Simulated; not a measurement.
# PdHgCl6Cs2, r2SCAN: a self-consistent calculation at fixed positions

Program: an electronic-structure code (development build), plane waves with its own PAW datasets. The cell is strained, with displaced atoms. It was generated, and needn't be a real material.

## Input

Lengths are in Å, energies in eV and positions fractional. Keys for the starting density, mixing and convergence are left out.

```yaml
crystal:
  lattice:
    - [-0.08992, 7.26898, 0.117018]
    - [7.437218, -0.08992, 0.095917]
    - [3.603479, 3.503924, -5.15352]
  atoms:
    - { symbol: Pd, position: [0.960191, 0.00494, 0.015012] }
    - { symbol: Hg, position: [0.466385, 0.489415, 0.013459] }
    - { symbol: Cl, position: [0.297048, 0.255978, 0.469777] }
    - { symbol: Cl, position: [0.742194, 0.747012, 0.575374] }
    - { symbol: Cs, position: [0.78981, 0.269411, 0.451651] }
    - { symbol: Cs, position: [0.195816, 0.743775, 0.533224] }
    - { symbol: Cl, position: [0.24979, 0.188083, 0.04094] }
    - { symbol: Cl, position: [0.2616, 0.789304, 0.975001] }
    - { symbol: Cl, position: [0.778644, 0.78419, 0.997956] }
    - { symbol: Cl, position: [0.781645, 0.212442, 0.971315] }
kpoints:
  mp_grid: { grid: [3, 3, 4], shift: [0.0, 0.5, 0.5] }
magnetization:
  spin_polarized: false
scf:
  occupations: { method: fermi_dirac, width: 0.0261 }
  lower_state_search: "off"
hamiltonian:
  pseudopotentials: { kind: paw }
  xc: r2scan
basis:
  ecutwfc: 500
```

## Result

- Free energy: -38699.0186 eV per cell, -3869.9019 eV per atom (its zero depends on the PAW datasets)
- Energy extrapolated to zero smearing: -38699.0186 eV per cell
- Valence electrons: 98
- k-points at the start of the run: 18
- Spin: not polarised

Electrons near each atom are the smooth valence density's integral over a sphere (radii in Å: Pd 1.40, Hg 1.40, Cl 1.28, Cs 1.40). The spheres may overlap, only waves up to 11 Å⁻¹ are summed, and the values aren't ionic charges.

| Atom | Electrons |
|---|---|
| Pd 1 | 17.53 |
| Hg 2 | 18.56 |
| Cl 3 | 6.22 |
| Cl 4 | 6.25 |
| Cs 5 | 6.68 |
| Cs 6 | 6.69 |
| Cl 7 | 6.23 |
| Cl 8 | 6.20 |
| Cl 9 | 6.33 |
| Cl 10 | 6.46 |

Long-wave Fourier components of the smooth valence density, as its integral over the cell times exp(-iG·r), in electrons:

| h k l | d, Å | Re | Im |
|---|---|---|---|
| 0 1 0 | 6.148 | 3.52 | -1.27 |
| 1 0 0 | 6.070 | 1.92 | 0.42 |
| 0 1 1 | 5.994 | -2.55 | -0.68 |
| 1 0 1 | 5.887 | -3.82 | 0.82 |
| 1 -1 0 | 5.262 | 30.9 | 3.85 |
| 0 0 1 | 5.256 | 31.9 | -1.37 |
| 1 1 1 | 5.131 | 30.6 | 3.13 |
| 1 1 0 | 3.751 | 26.5 | 6.88 |
| 1 -1 -1 | 3.728 | 26.7 | 10.3 |
| 0 2 1 | 3.717 | 28.6 | -4.72 |
| 1 -1 1 | 3.710 | 26.6 | 3.91 |
| 2 0 1 | 3.632 | 24.2 | 11.3 |
| 1 1 2 | 3.598 | 27.9 | 9.68 |
| 0 1 -1 | 3.203 | 8.95 | -0.70 |

This state isn't known to be the ground state.
